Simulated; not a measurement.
# Si4Pt4La2, a composed functional: a self-consistent calculation at fixed positions

Program: an electronic-structure code (development build), plane waves with its own PAW datasets. The cell is strained, with displaced atoms. It was generated, and needn't be a real material.

## Input

Lengths are in Å, energies in eV and positions fractional. Keys for the starting density, mixing and convergence are left out.

```yaml
crystal:
  lattice:
    - [-2.187945, 2.17362, 4.981292]
    - [4.353285, -0.002591, -0.00873]
    - [2.182762, 6.638622, -5.034921]
  atoms:
    - { symbol: Si, position: [0.072552, 0.373514, 0.310828] }
    - { symbol: Si, position: [0.568163, 0.38284, 0.809731] }
    - { symbol: Si, position: [0.442402, 0.660877, 0.183556] }
    - { symbol: Si, position: [0.948732, 0.641685, 0.684263] }
    - { symbol: Pt, position: [0.109545, 0.242179, 0.631887] }
    - { symbol: Pt, position: [0.62709, 0.258585, 0.136463] }
    - { symbol: Pt, position: [0.374511, 0.747749, 0.877736] }
    - { symbol: Pt, position: [0.885414, 0.73059, 0.389845] }
    - { symbol: La, position: [0.978334, 0.999187, 0.9986] }
    - { symbol: La, position: [0.506155, 0.010068, 0.505446] }
kpoints:
  mp_grid: { grid: [4, 5, 3], shift: [0.0, 0.5, 0.0] }
magnetization:
  spin_polarized: false
scf:
  occupations: { method: fermi_dirac }
  lower_state_search: "off"
hamiltonian:
  pseudopotentials: { kind: paw }
  xc: { exchange: { slater: 0.29, b88: 0.71 }, correlation: pbe }
basis:
  ecutwfc: 420
```

## Result

- Free energy: -64688.1640 eV per cell, -6468.8164 eV per atom (its zero depends on the PAW datasets)
- Energy extrapolated to zero smearing: -64688.0639 eV per cell
- Valence electrons: 110
- k-points at the start of the run: 31
- Spin: not polarised

Electrons near each atom are the smooth valence density's integral over a sphere (radii in Å: Si 1.40, Pt 1.40, La 1.40). The spheres may overlap, only waves up to 11 Å⁻¹ are summed, and the values aren't ionic charges.

| Atom | Electrons |
|---|---|
| Si 1 | 3.47 |
| Si 2 | 3.45 |
| Si 3 | 3.58 |
| Si 4 | 3.77 |
| Pt 5 | 17.12 |
| Pt 6 | 17.10 |
| Pt 7 | 17.10 |
| Pt 8 | 17.10 |
| La 9 | 8.18 |
| La 10 | 8.19 |

Long-wave Fourier components of the smooth valence density, as its integral over the cell times exp(-iG·r), in electrons:

| h k l | d, Å | Re | Im |
|---|---|---|---|
| 0 0 1 | 8.098 | -1.21 | 1.04 |
| 1 0 0 | 5.279 | 1.77 | 1.65 |
| 1 0 -1 | 4.990 | -44.6 | -2.79 |
| 0 0 2 | 4.049 | 6.36 | -0.55 |
| 1 0 1 | 4.013 | 4.41 | 0.71 |
| 1 -1 -1 | 3.996 | 9.92 | 1.01 |
| 0 1 0 | 3.984 | 4.95 | 0.04 |
| 1 -1 0 | 3.831 | -2.06 | -0.66 |
| 0 1 1 | 3.822 | -0.75 | 2.06 |
| 1 0 -2 | 3.653 | 0.12 | 1.76 |
| 1 -1 -2 | 3.379 | 0.19 | 0.48 |
| 0 1 -1 | 3.370 | 1.16 | -1.63 |
| 1 -1 1 | 3.099 | -31.5 | 4.61 |
| 0 1 2 | 3.095 | -31.7 | 2.87 |

This state isn't known to be the ground state.
